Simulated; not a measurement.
# Li, a composed functional: a self-consistent calculation at fixed positions

Program: an electronic-structure code (development build), plane waves with its own PAW datasets. The system is an isolated atom, molecule or cluster in a periodic box.

## Input

Lengths are in Å, energies in eV and positions fractional. Keys for the starting density, mixing and convergence are left out.

```yaml
crystal:
  lattice:
    - [10.293226, 0.0, 0.0]
    - [0.0, 8.630891, 0.0]
    - [0.0, 0.0, 11.394889]
  atoms:
    - { symbol: Li, position: [0.416742, 0.44469, 0.520574] }
kpoints:
  mp_grid: { grid: [1, 1, 1], shift: [0.0, 0.0, 0.0] }
magnetization:
  spin_polarized: false
scf:
  occupations: { method: fermi_dirac }
  lower_state_search: "off"
hamiltonian:
  pseudopotentials: { kind: paw }
  xc: { exchange: r2scan, correlation: pbe }
basis:
  ecutwfc: 500
```

## Result

- Free energy: -203.3821 eV per cell, -203.3821 eV per atom (its zero depends on the PAW datasets)
- Energy extrapolated to zero smearing: -203.3128 eV per cell
- Valence electrons: 3
- k-points at the start of the run: 1
- Spin: not polarised

Electrons near each atom are the smooth valence density's integral over a sphere (radii in Å: Li 1.40). The spheres may overlap, only waves up to 11 Å⁻¹ are summed, and the values aren't ionic charges.

| Atom | Electrons |
|---|---|
| Li 1 | 2.16 |

Long-wave Fourier components of the smooth valence density, as its integral over the cell times exp(-iG·r), in electrons:

| h k l | d, Å | Re | Im |
|---|---|---|---|
| 0 0 1 | 11.395 | -2.72 | 0.35 |
| 1 0 0 | 10.293 | -2.33 | -1.34 |
| 0 1 0 | 8.631 | -2.40 | -0.87 |
| 1 0 1 | 7.638 | 2.31 | 0.96 |
| 1 0 -1 | 7.638 | 1.99 | 1.52 |
| 0 1 1 | 6.880 | 2.34 | 0.52 |
| 0 1 -1 | 6.880 | 2.13 | 1.10 |
| 1 1 0 | 6.614 | 1.52 | 1.81 |
| 1 -1 0 | 6.614 | 2.33 | 0.41 |
| 1 1 1 | 5.720 | -1.66 | -1.52 |
| 1 1 -1 | 5.720 | -1.22 | -1.89 |
| 1 -1 1 | 5.720 | -2.25 | -0.10 |
| 1 -1 -1 | 5.720 | -2.15 | -0.68 |
| 0 0 2 | 5.697 | 2.20 | -0.58 |

This state isn't known to be the ground state.
